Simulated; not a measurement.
# La2, r2SCAN: a self-consistent calculation at fixed positions

Program: an electronic-structure code (development build), plane waves with its own PAW datasets. The cell is a known structure type with other elements put in, at an estimated volume. It was generated, and needn't be a real material.

## Input

Lengths are in Å, energies in eV and positions fractional. Keys for the starting density, mixing and convergence are left out.

```yaml
crystal:
  lattice:
    - [3.833657, 0.0, 0.0]
    - [-1.916828, 3.320045, 0.0]
    - [0.0, 0.0, 6.135479]
  atoms:
    - { symbol: La, position: [0.3333, 0.6667, 0.25] }
    - { symbol: La, position: [0.6666, 0.3333, 0.75] }
kpoints:
  mp_grid: { grid: [5, 5, 3], shift: [0.0, 0.0, 0.5] }
magnetization:
  spin_polarized: false
scf:
  occupations: { method: fermi_dirac }
  lower_state_search: "off"
hamiltonian:
  pseudopotentials: { kind: paw }
  xc: r2scan
basis:
  ecutwfc: 500
```

## Result

- Free energy: -12529.2998 eV per cell, -6264.6499 eV per atom (its zero depends on the PAW datasets)
- Energy extrapolated to zero smearing: -12529.2329 eV per cell
- Valence electrons: 22
- k-points at the start of the run: 18
- Spin: not polarised

Electrons near each atom are the smooth valence density's integral over a sphere (radii in Å: La 1.40). The spheres may overlap, only waves up to 11 Å⁻¹ are summed, and the values aren't ionic charges.

| Atom | Electrons |
|---|---|
| La 1 | 8.22 |
| La 2 | 8.22 |

Long-wave Fourier components of the smooth valence density, as its integral over the cell times exp(-iG·r), in electrons:

| h k l | d, Å | Re | Im |
|---|---|---|---|
| 0 1 0 | 3.320 | -4.60 | 0.00 |
| 1 0 0 | 3.320 | -4.60 | 0.00 |
| 1 -1 0 | 3.320 | -4.60 | 0.00 |
| 0 0 2 | 3.068 | -8.13 | 0.00 |
| 0 1 1 | 2.920 | 6.45 | 0.00 |
| 0 1 -1 | 2.920 | -6.45 | 0.00 |
| 1 0 1 | 2.920 | -6.45 | 0.00 |
| 1 0 -1 | 2.920 | 6.45 | 0.00 |
| 1 -1 1 | 2.920 | 6.45 | 0.00 |
| 1 -1 -1 | 2.920 | -6.45 | 0.00 |
| 0 1 2 | 2.253 | 2.20 | 0.00 |
| 0 1 -2 | 2.253 | 2.20 | 0.00 |
| 1 0 2 | 2.253 | 2.20 | 0.00 |
| 1 0 -2 | 2.253 | 2.20 | 0.00 |

This state isn't known to be the ground state.
